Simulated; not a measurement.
# Si4Ce2Ag4, r2SCAN: a self-consistent calculation at fixed positions

Program: an electronic-structure code (development build), plane waves with its own PAW datasets. The cell matches entry 1509775 of the Crystallography Open Database, at 1.039 times its volume per atom.

## Input

Lengths are in Å, energies in eV and positions fractional. Keys for the starting density, mixing and convergence are left out.

```yaml
crystal:
  lattice:
    - [-2.15075998, 2.15075998, 5.38829437]
    - [2.15075998, -2.15075998, 5.38829437]
    - [4.30151996, 4.30151996, -10.77658875]
  atoms:
    - { symbol: Si, position: [0.378, 0.378, 0.0], spin: 0.0 }
    - { symbol: Si, position: [0.378, 0.378, 0.5], spin: 0.0 }
    - { symbol: Si, position: [0.622, 0.622, 0.0], spin: 0.0 }
    - { symbol: Si, position: [0.622, 0.622, 0.5], spin: 0.0 }
    - { symbol: Ce, position: [0.0, 0.0, 0.0], spin: 1.0 }
    - { symbol: Ce, position: [0.0, 0.0, 0.5], spin: -1.0 }
    - { symbol: Ag, position: [0.75, 0.25, 0.25], spin: 0.0 }
    - { symbol: Ag, position: [0.75, 0.25, 0.75], spin: 0.0 }
    - { symbol: Ag, position: [0.25, 0.75, 0.25], spin: 0.0 }
    - { symbol: Ag, position: [0.25, 0.75, 0.75], spin: 0.0 }
kpoints:
  mp_grid: { grid: [5, 5, 3], shift: [0.5, 0.5, 0.5] }
magnetization:
  spin_polarized: true
scf:
  occupations: { method: fermi_dirac, width: 0.0163 }
hamiltonian:
  pseudopotentials: { kind: paw }
  xc: r2scan
basis:
  ecutwfc: 500
```

## Result

- Free energy: -46155.3479 eV per cell, -4615.5348 eV per atom (its zero depends on the PAW datasets)
- Energy extrapolated to zero smearing: -46155.3469 eV per cell
- Valence electrons: 116
- k-points at the start of the run: 24
- Spin: collinear
- Total spin moment of the cell: about 0.0 μB

Electrons near each atom are the smooth valence density's integral over a sphere (radii in Å: Si 1.40, Ce 1.40, Ag 1.40). The spheres may overlap, only waves up to 11 Å⁻¹ are summed, and the values aren't ionic charges. The spin moments are the program's own, from other spheres that don't overlap.

| Atom | Electrons | Spin moment, μB |
|---|---|---|
| Si 1 | 3.38 | 0.00 |
| Si 2 | 3.38 | 0.00 |
| Si 3 | 3.38 | 0.00 |
| Si 4 | 3.38 | 0.00 |
| Ce 5 | 9.24 | 0.97 |
| Ce 6 | 9.24 | -0.97 |
| Ag 7 | 18.31 | 0.00 |
| Ag 8 | 18.31 | 0.00 |
| Ag 9 | 18.31 | 0.00 |
| Ag 10 | 18.31 | 0.00 |

Long-wave Fourier components of the smooth valence density, as its integral over the cell times exp(-iG·r), in electrons:

| h k l | d, Å | Re | Im |
|---|---|---|---|
| 1 1 -2 | 5.388 | -48.6 | 0.00 |
| 0 1 -2 | 3.995 | 7.64 | 0.00 |
| 1 0 -2 | 3.995 | 7.64 | 0.00 |
| 0 1 0 | 3.995 | 7.64 | 0.00 |
| 1 0 0 | 3.995 | 7.64 | 0.00 |
| 1 -1 0 | 3.042 | -37.5 | 0.00 |
| 0 0 2 | 3.042 | -37.5 | 0.00 |
| 2 1 -4 | 2.757 | 9.93 | 0.00 |
| 1 2 -4 | 2.757 | 9.93 | 0.00 |
| 2 1 -2 | 2.757 | 9.93 | 0.00 |
| 1 2 -2 | 2.757 | 9.93 | 0.00 |
| 2 2 -4 | 2.694 | 50.6 | 0.00 |
| 2 0 -2 | 2.649 | 52.9 | 0.00 |
| 0 2 -2 | 2.649 | 52.9 | 0.00 |

This state isn't known to be the ground state. An open f shell has many self-consistent states, and a run often ends in a higher one.
